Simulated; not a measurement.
# Fe2Nb2O8, PBE +U: a self-consistent calculation at fixed positions

Program: an electronic-structure code (development build), plane waves with its own PAW datasets. The cell matches entry 2002236 of the Crystallography Open Database, at 0.994 times its volume per atom.

## Input

Lengths are in Å, energies in eV and positions fractional. Keys for the starting density, mixing and convergence are left out.

```yaml
crystal:
  lattice:
    - [6.14066536, 1.88141445, 0.0]
    - [6.14066536, -1.88141445, 0.0]
    - [1.9819661, 0.0, -6.2479424]
  atoms:
    - { symbol: Fe, position: [0.1947, 0.1947, 0.2012], spin: 4.0 }
    - { symbol: Fe, position: [0.8053, 0.8053, 0.7988], spin: -4.0 }
    - { symbol: Nb, position: [0.1023, 0.1023, 0.7709], spin: 1.0 }
    - { symbol: Nb, position: [0.8977, 0.8977, 0.2291], spin: -1.0 }
    - { symbol: O, position: [0.262, 0.262, 0.854] }
    - { symbol: O, position: [0.738, 0.738, 0.146] }
    - { symbol: O, position: [0.362, 0.362, 0.201] }
    - { symbol: O, position: [0.638, 0.638, 0.799] }
    - { symbol: O, position: [0.058, 0.058, 0.131] }
    - { symbol: O, position: [0.942, 0.942, 0.869] }
    - { symbol: O, position: [0.135, 0.135, 0.489] }
    - { symbol: O, position: [0.865, 0.865, 0.511] }
kpoints:
  mp_grid: { grid: [5, 5, 3], shift: [0.0, 0.0, 0.0] }
magnetization:
  spin_polarized: true
scf:
  occupations: { method: fermi_dirac }
hamiltonian:
  pseudopotentials: { kind: paw }
  xc: pbe
  hubbard:
    projectors: all-electron-ortho-atomic
    sites:
      - { species: Fe, l: d, u: 2.8, j: 0.82 }
      - { species: Nb, l: d, u: 2.95, j: 0.5 }
basis:
  ecutwfc: 420
```

## Result

- Free energy: -22602.2445 eV per cell, -1883.5204 eV per atom (its zero depends on the PAW datasets)
- Energy extrapolated to zero smearing: -22602.2421 eV per cell
- Valence electrons: 106
- k-points at the start of the run: 24
- Spin: collinear
- Total spin moment of the cell: about 0.0 μB

Electrons near each atom are the smooth valence density's integral over a sphere (radii in Å: Fe 1.40, Nb 1.40, O 0.95). The spheres may overlap, only waves up to 11 Å⁻¹ are summed, and the values aren't ionic charges. The spin moments are the program's own, from other spheres that don't overlap.

| Atom | Electrons | Spin moment, μB |
|---|---|---|
| Fe 1 | 16.37 | 3.64 |
| Fe 2 | 16.37 | -3.64 |
| Nb 3 | 12.37 | 0.00 |
| Nb 4 | 12.37 | 0.00 |
| O 5 | 5.76 | -0.16 |
| O 6 | 5.76 | 0.16 |
| O 7 | 5.85 | 0.06 |
| O 8 | 5.85 | -0.06 |
| O 9 | 5.84 | 0.09 |
| O 10 | 5.84 | -0.09 |
| O 11 | 5.87 | 0.09 |
| O 12 | 5.87 | -0.09 |

Long-wave Fourier components of the smooth valence density, as its integral over the cell times exp(-iG·r), in electrons:

| h k l | d, Å | Re | Im |
|---|---|---|---|
| 0 0 1 | 6.248 | 18.2 | 0.00 |
| 1 1 0 | 5.853 | -21.9 | 0.00 |
| 1 1 1 | 5.112 | -1.10 | 0.00 |
| 1 1 -1 | 3.744 | -8.22 | 0.00 |
| 0 1 0 | 3.582 | 29.4 | 0.00 |
| 1 0 0 | 3.582 | 29.4 | 0.00 |
| 0 1 1 | 3.240 | -13.3 | 0.00 |
| 1 0 1 | 3.240 | -13.3 | 0.00 |
| 1 1 2 | 3.185 | 6.64 | 0.00 |
| 0 0 2 | 3.124 | -33.4 | 0.00 |
| 2 2 1 | 3.025 | 33.0 | 0.00 |
| 0 1 -1 | 2.991 | 15.6 | 0.00 |
| 1 0 -1 | 2.991 | 15.6 | 0.00 |
| 2 2 0 | 2.927 | -14.5 | 0.00 |

This state isn't known to be the ground state.
